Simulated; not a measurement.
# Cs2MoCl6, PBE: a self-consistent calculation at fixed positions

Program: an electronic-structure code (development build), plane waves with its own PAW datasets. The cell is disordered. It was generated, and needn't be a real material.

## Input

Lengths are in Å, energies in eV and positions fractional. Keys for the starting density, mixing and convergence are left out.

```yaml
crystal:
  lattice:
    - [5.00733, 0.132885, 0.907759]
    - [0.313889, 8.114598, -0.302911]
    - [-0.101714, 1.225122, 7.133534]
  atoms:
    - { symbol: Cs, position: [0.887654, 0.854387, 0.988171] }
    - { symbol: Cs, position: [0.512739, 0.729204, 0.537946] }
    - { symbol: Mo, position: [0.781711, 0.183077, 0.575799] }
    - { symbol: Cl, position: [0.275359, 0.104149, 0.674342] }
    - { symbol: Cl, position: [0.139043, 0.401422, 0.659386] }
    - { symbol: Cl, position: [0.266142, 0.488014, 0.958041] }
    - { symbol: Cl, position: [0.853942, 0.409308, 0.246093] }
    - { symbol: Cl, position: [0.76205, 0.43964, 0.916114] }
    - { symbol: Cl, position: [0.347461, 0.167725, 0.303608] }
kpoints:
  mp_grid: { grid: [4, 3, 3], shift: [0.0, 0.0, 0.5] }
magnetization:
  spin_polarized: false
scf:
  occupations: { method: fermi_dirac }
  lower_state_search: "off"
hamiltonian:
  pseudopotentials: { kind: paw }
  xc: pbe
basis:
  ecutwfc: 420
```

## Result

- Free energy: -22773.7421 eV per cell, -2530.4158 eV per atom (its zero depends on the PAW datasets)
- Energy extrapolated to zero smearing: -22773.5612 eV per cell
- Valence electrons: 74
- k-points at the start of the run: 19
- Spin: not polarised

Electrons near each atom are the smooth valence density's integral over a sphere (radii in Å: Cs 1.40, Mo 1.40, Cl 1.28). The spheres may overlap, only waves up to 11 Å⁻¹ are summed, and the values aren't ionic charges.

| Atom | Electrons |
|---|---|
| Cs 1 | 6.68 |
| Cs 2 | 6.69 |
| Mo 3 | 12.04 |
| Cl 4 | 6.25 |
| Cl 5 | 6.21 |
| Cl 6 | 6.15 |
| Cl 7 | 6.13 |
| Cl 8 | 6.11 |
| Cl 9 | 6.12 |

Long-wave Fourier components of the smooth valence density, as the integral over the cell of the density times exp(-iG·r), in electrons:

| h k l | d, Å | Re | Im |
|---|---|---|---|
| 0 1 0 | 8.050 | -6.06 | -17.9 |
| 0 0 1 | 7.083 | -7.50 | 11.1 |
| 0 1 1 | 5.678 | -8.40 | 11.3 |
| 0 1 -1 | 5.018 | -11.9 | 10.1 |
| 1 0 0 | 5.016 | 3.37 | 4.93 |
| 1 0 1 | 4.444 | 8.35 | 1.15 |
| 1 1 0 | 4.329 | -2.58 | -4.32 |
| 1 -1 0 | 4.190 | -4.12 | 4.30 |
| 1 1 1 | 4.085 | -3.41 | 12.1 |
| 0 2 0 | 4.025 | -1.27 | 0.02 |
| 1 0 -1 | 3.815 | 3.99 | -2.67 |
| 1 -1 1 | 3.721 | -0.55 | -7.90 |
| 0 2 1 | 3.702 | 16.6 | 16.7 |
| 0 0 2 | 3.541 | 6.42 | -7.43 |

This state isn't known to be the ground state.
